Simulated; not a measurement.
# Au3LuB, revPBE: a self-consistent calculation at fixed positions

Program: an electronic-structure code (development build), plane waves with its own PAW datasets. The cell is disordered. It was generated, and needn't be a real material.

## Input

Lengths are in Å, energies in eV and positions fractional. Keys for the starting density, mixing and convergence are left out.

```yaml
crystal:
  lattice:
    - [4.018463, -0.018999, 0.168923]
    - [0.652706, 4.909471, -0.238517]
    - [0.738315, 0.359241, 4.409646]
  atoms:
    - { symbol: Au, position: [0.282643, 0.247533, 0.174887] }
    - { symbol: Au, position: [0.822717, 0.431439, 0.86846] }
    - { symbol: Au, position: [0.179898, 0.79563, 0.972673] }
    - { symbol: Lu, position: [0.746477, 0.968912, 0.537899] }
    - { symbol: B, position: [0.343173, 0.476493, 0.5784] }
kpoints:
  mp_grid: { grid: [5, 4, 4], shift: [0.5, 0.5, 0.5] }
magnetization:
  spin_polarized: false
scf:
  occupations: { method: gaussian, width: 0.0143 }
  lower_state_search: "off"
hamiltonian:
  pseudopotentials: { kind: paw }
  xc: revpbe
basis:
  ecutwfc: 420
```

## Result

- Free energy: -54375.3658 eV per cell, -10875.0732 eV per atom (its zero depends on the PAW datasets)
- Energy extrapolated to zero smearing: -54375.3657 eV per cell
- Valence electrons: 85
- k-points at the start of the run: 40
- Spin: not polarised

Electrons near each atom are the smooth valence density's integral over a sphere (radii in Å: Au 1.40, Lu 1.40, B 1.15). The spheres may overlap, only waves up to 11 Å⁻¹ are summed, and the values aren't ionic charges.

| Atom | Electrons |
|---|---|
| Au 1 | 18.19 |
| Au 2 | 18.17 |
| Au 3 | 18.12 |
| Lu 4 | 22.89 |
| B 5 | 2.54 |

Long-wave Fourier components of the smooth valence density, as its integral over the cell times exp(-iG·r), in electrons:

| h k l | d, Å | Re | Im |
|---|---|---|---|
| 0 1 0 | 4.918 | 9.06 | -3.42 |
| 0 0 1 | 4.388 | 9.99 | 5.99 |
| 1 0 0 | 3.909 | 7.92 | 4.06 |
| 0 1 1 | 3.322 | -30.3 | -5.07 |
| 1 0 1 | 3.262 | -12.0 | -18.6 |
| 1 1 0 | 3.250 | -3.44 | 10.6 |
| 0 1 -1 | 3.228 | -9.73 | 3.89 |
| 1 -1 0 | 2.900 | -2.50 | 0.18 |
| 1 1 1 | 2.880 | 14.3 | -10.9 |
| 1 0 -1 | 2.666 | 25.1 | -27.9 |
| 1 -1 1 | 2.581 | -11.5 | -42.2 |
| 0 2 0 | 2.459 | 3.47 | 18.0 |
| 1 1 -1 | 2.407 | 3.14 | -27.6 |
| 1 -1 -1 | 2.285 | -9.58 | -11.5 |

This state isn't known to be the ground state.
